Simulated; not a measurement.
# K2, a composed functional: a self-consistent calculation at fixed positions

Program: an electronic-structure code (development build), plane waves with its own PAW datasets. The cell is a known structure type with other elements put in, then strained and with its atoms displaced. It was generated, and needn't be a real material.

## Input

Lengths are in Å, energies in eV and positions fractional. Keys for the starting density, mixing and convergence are left out.

```yaml
crystal:
  lattice:
    - [-0.07281, 3.442745, 3.422213]
    - [3.424901, -0.069558, 3.418961]
    - [3.449188, 3.463781, -0.093846]
  atoms:
    - { symbol: K, position: [0.983474, 0.002876, 0.010494] }
    - { symbol: K, position: [0.50815, 0.496987, 0.502389] }
kpoints:
  mp_grid: { grid: [5, 5, 5], shift: [0.0, 0.0, 0.0] }
magnetization:
  spin_polarized: false
scf:
  occupations: { method: fermi_dirac }
  lower_state_search: "off"
hamiltonian:
  pseudopotentials: { kind: paw }
  xc: { exchange: r2scan, correlation: pbe }
basis:
  ecutwfc: 500
```

## Result

- Free energy: -3084.0400 eV per cell, -1542.0200 eV per atom (its zero depends on the PAW datasets)
- Energy extrapolated to zero smearing: -3084.0123 eV per cell
- Valence electrons: 18
- k-points at the start of the run: 63
- Spin: not polarised

Electrons near each atom are the smooth valence density's integral over a sphere (radii in Å: K 1.40). The spheres may overlap, only waves up to 11 Å⁻¹ are summed, and the values aren't ionic charges.

| Atom | Electrons |
|---|---|
| K 1 | 7.86 |
| K 2 | 7.86 |

Long-wave Fourier components of the smooth valence density, as its integral over the cell times exp(-iG·r), in electrons:

| h k l | d, Å | Re | Im |
|---|---|---|---|
| 0 0 1 | 4.067 | -0.01 | -0.31 |
| 1 0 0 | 4.035 | -0.02 | 0.95 |
| 0 1 0 | 4.029 | 0.00 | -0.23 |
| 1 1 1 | 3.923 | 0.01 | 0.40 |
| 1 0 1 | 3.487 | 11.1 | -0.16 |
| 0 1 1 | 3.472 | 11.1 | -0.44 |
| 1 1 0 | 3.466 | 11.1 | 0.30 |
| 0 1 -1 | 2.491 | 8.35 | 0.34 |
| 1 0 -1 | 2.488 | 8.28 | 0.55 |
| 1 -1 0 | 2.478 | 8.26 | 0.21 |
| 1 1 2 | 2.443 | 8.14 | -0.44 |
| 2 1 1 | 2.426 | 8.03 | 0.10 |
| 1 2 1 | 2.419 | 8.05 | -0.11 |
| 1 1 -1 | 2.120 | -0.04 | 0.56 |

This state isn't known to be the ground state.
